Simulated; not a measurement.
# Co2TmSn, PBE: a self-consistent calculation at fixed positions

Program: an electronic-structure code (development build), plane waves with its own PAW datasets. The cell is a known structure type with other elements put in, then strained and with its atoms displaced. It was generated, and needn't be a real material.

## Input

Lengths are in Å, energies in eV and positions fractional. Keys for the starting density, mixing and convergence are left out.

```yaml
crystal:
  lattice:
    - [0.139533, 3.212824, 3.008553]
    - [3.297969, 0.025508, 3.122577]
    - [3.178653, 3.207533, 0.144824]
  atoms:
    - { symbol: Co, position: [0.284322, 0.198707, 0.245821] }
    - { symbol: Co, position: [0.756332, 0.737106, 0.763575] }
    - { symbol: Tm, position: [0.50286, 0.47416, 0.502197] }
    - { symbol: Sn, position: [0.985394, 0.011769, 0.017643] }
kpoints:
  mp_grid: { grid: [5, 5, 5], shift: [0.5, 0.5, 0.5] }
magnetization:
  spin_polarized: false
scf:
  occupations: { method: fermi_dirac }
  lower_state_search: "off"
hamiltonian:
  pseudopotentials: { kind: paw }
  xc: pbe
basis:
  ecutwfc: 420
```

## Result

- Free energy: -29187.7808 eV per cell, -7296.9452 eV per atom (its zero depends on the PAW datasets)
- Energy extrapolated to zero smearing: -29187.5413 eV per cell
- Valence electrons: 71
- k-points at the start of the run: 63
- Spin: not polarised

Electrons near each atom are the smooth valence density's integral over a sphere (radii in Å: Co 1.39, Tm 1.40, Sn 1.40). The spheres may overlap, only waves up to 11 Å⁻¹ are summed, and the values aren't ionic charges.

| Atom | Electrons |
|---|---|
| Co 1 | 16.84 |
| Co 2 | 16.82 |
| Tm 3 | 21.34 |
| Sn 4 | 12.62 |

Long-wave Fourier components of the smooth valence density, as its integral over the cell times exp(-iG·r), in electrons:

| h k l | d, Å | Re | Im |
|---|---|---|---|
| 1 1 1 | 3.719 | -10.4 | -3.31 |
| 0 1 0 | 3.679 | -4.53 | -2.88 |
| 1 0 0 | 3.497 | -10.3 | 1.46 |
| 0 0 1 | 3.488 | -6.46 | -0.83 |
| 1 0 1 | 3.197 | -0.80 | 3.42 |
| 0 1 1 | 3.160 | -0.71 | -3.57 |
| 1 1 0 | 2.985 | -1.46 | 0.56 |
| 1 2 1 | 2.267 | 38.5 | 7.78 |
| 1 1 2 | 2.254 | 39.6 | 0.59 |
| 1 -1 0 | 2.241 | 37.9 | -7.96 |
| 2 1 1 | 2.192 | 38.9 | -0.33 |
| 0 1 -1 | 2.172 | 37.9 | 7.08 |
| 1 0 -1 | 2.084 | 36.9 | -0.89 |
| 1 2 2 | 1.949 | -1.19 | -3.43 |

This state isn't known to be the ground state.
